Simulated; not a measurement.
# OC2NH5, PBE: a self-consistent calculation at fixed positions

Program: an electronic-structure code (development build), plane waves with its own PAW datasets. The system is an isolated atom, molecule or cluster in a periodic box.

## Input

Lengths are in Å, energies in eV and positions fractional. Keys for the starting density, mixing and convergence are left out.

```yaml
crystal:
  lattice:
    - [11.439339, 0.0, 0.0]
    - [0.0, 12.070268, 0.0]
    - [0.0, 0.0, 11.569914]
  atoms:
    - { symbol: O, position: [0.372466661, 0.352997334, 0.535653206] }
    - { symbol: C, position: [0.434543872, 0.448873476, 0.55062543] }
    - { symbol: C, position: [0.468894339, 0.496429548, 0.44320678] }
    - { symbol: "N", position: [0.572070125, 0.554891823, 0.463813581] }
    - { symbol: H, position: [0.453422255, 0.465882869, 0.631736899] }
    - { symbol: H, position: [0.401682328, 0.556181785, 0.415402436] }
    - { symbol: H, position: [0.486726922, 0.44186553, 0.368263101] }
    - { symbol: H, position: [0.627533339, 0.556055562, 0.387241726] }
    - { symbol: H, position: [0.561574953, 0.647002666, 0.470968369] }
kpoints:
  mp_grid: { grid: [1, 1, 1], shift: [0.0, 0.0, 0.0] }
magnetization:
  spin_polarized: false
scf:
  occupations: { method: fixed }
  lower_state_search: "off"
hamiltonian:
  pseudopotentials: { kind: paw }
  xc: pbe
basis:
  ecutwfc: 420
```

## Result

- Free energy: -1530.4866 eV per cell, -170.0541 eV per atom (its zero depends on the PAW datasets)
- Valence electrons: 24
- k-points at the start of the run: 1
- Spin: not polarised

Electrons near each atom are the smooth valence density's integral over a sphere (radii in Å: O 0.95, C 1.06, N 1.02, H 0.66). The spheres may overlap, only waves up to 11 Å⁻¹ are summed, and the values aren't ionic charges.

| Atom | Electrons |
|---|---|
| O 1 | 5.67 |
| C 2 | 4.75 |
| C 3 | 5.00 |
| N 4 | 5.40 |
| H 5 | 1.01 |
| H 6 | 0.86 |
| H 7 | 0.85 |
| H 8 | 0.85 |
| H 9 | 0.80 |

Long-wave Fourier components of the smooth valence density, as its integral over the cell times exp(-iG·r), in electrons:

| h k l | d, Å | Re | Im |
|---|---|---|---|
| 0 1 0 | 12.070 | -19.8 | -3.73 |
| 0 0 1 | 11.570 | -21.6 | -1.09 |
| 1 0 0 | 11.439 | -19.9 | -4.34 |
| 0 1 1 | 8.352 | 19.9 | 4.89 |
| 0 1 -1 | 8.352 | 15.6 | 2.00 |
| 1 1 0 | 8.303 | 11.7 | 5.04 |
| 1 -1 0 | 8.303 | 21.8 | 0.25 |
| 1 0 1 | 8.135 | 19.8 | 5.21 |
| 1 0 -1 | 8.135 | 16.0 | 2.78 |
| 1 1 1 | 6.746 | -13.2 | -6.65 |
| 1 1 -1 | 6.746 | -7.25 | -2.48 |
| 1 -1 1 | 6.746 | -19.5 | -0.97 |
| 1 -1 -1 | 6.746 | -19.9 | 0.51 |
| 0 2 0 | 6.035 | 10.6 | 3.76 |

This state isn't known to be the ground state.
